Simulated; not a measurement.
# NiV2Se4, a composed functional: a self-consistent calculation at fixed positions

Program: an electronic-structure code (development build), plane waves with its own PAW datasets. The cell is a slab in vacuum. It was generated, and needn't be a real material.

## Input

Lengths are in Å, energies in eV and positions fractional. Keys for the starting density, mixing and convergence are left out.

```yaml
crystal:
  lattice:
    - [3.470381, 0.0, 0.0]
    - [-0.086005, -6.096147, 0.0]
    - [0.0, 0.0, 14.383903]
  atoms:
    - { symbol: Ni, position: [0.323209, 0.311344, 0.228646] }
    - { symbol: V, position: [0.267758, 0.329477, 0.027521] }
    - { symbol: V, position: [0.820416, 0.787225, 0.037508] }
    - { symbol: Se, position: [0.791523, 0.435353, 0.325457] }
    - { symbol: Se, position: [0.757071, 0.152293, 0.124574] }
    - { symbol: Se, position: [0.327555, 0.958407, 0.308059] }
    - { symbol: Se, position: [0.286602, 0.662413, 0.163165] }
kpoints:
  mp_grid: { grid: [5, 3, 1], shift: [0.0, 0.5, 0.0] }
magnetization:
  spin_polarized: false
scf:
  occupations: { method: fermi_dirac }
  lower_state_search: "off"
hamiltonian:
  pseudopotentials: { kind: paw }
  xc:
    exchange: { pbe: { weight: 1.0, kappa: 1.268, mu: 0.1829 } }
    correlation: { pbe: { weight: 1.0, beta: 0.0447 } }
basis:
  ecutwfc: 420
```

## Result

- Free energy: -33485.1089 eV per cell, -4783.5870 eV per atom (its zero depends on the PAW datasets)
- Energy extrapolated to zero smearing: -33484.9127 eV per cell
- Valence electrons: 108
- k-points at the start of the run: 8
- Spin: not polarised

Electrons near each atom are the smooth valence density's integral over a sphere (radii in Å: Ni 1.38, V 1.40, Se 1.40). The spheres may overlap, only waves up to 11 Å⁻¹ are summed, and the values aren't ionic charges.

| Atom | Electrons |
|---|---|
| Ni 1 | 17.98 |
| V 2 | 11.83 |
| V 3 | 11.76 |
| Se 4 | 14.89 |
| Se 5 | 15.19 |
| Se 6 | 14.70 |
| Se 7 | 15.00 |

Long-wave Fourier components of the smooth valence density, as its integral over the cell times exp(-iG·r), in electrons:

| h k l | d, Å | Re | Im |
|---|---|---|---|
| 0 0 1 | 14.384 | 33.6 | -75.8 |
| 0 0 2 | 7.192 | -21.1 | -20.0 |
| 0 1 0 | 6.096 | -7.63 | -15.8 |
| 0 1 1 | 5.613 | -14.3 | 4.00 |
| 0 1 -1 | 5.613 | 13.0 | -7.58 |
| 0 0 3 | 4.795 | 13.5 | -0.12 |
| 0 1 2 | 4.650 | 2.72 | 9.08 |
| 0 1 -2 | 4.650 | 5.13 | 10.4 |
| 0 1 3 | 3.769 | 8.03 | -5.40 |
| 0 1 -3 | 3.769 | -6.62 | 4.91 |
| 0 0 4 | 3.596 | 3.82 | -19.9 |
| 1 0 0 | 3.470 | -8.14 | -12.3 |
| 1 0 1 | 3.373 | -11.8 | 8.06 |
| 1 0 -1 | 3.373 | 14.7 | -11.6 |

This state isn't known to be the ground state.
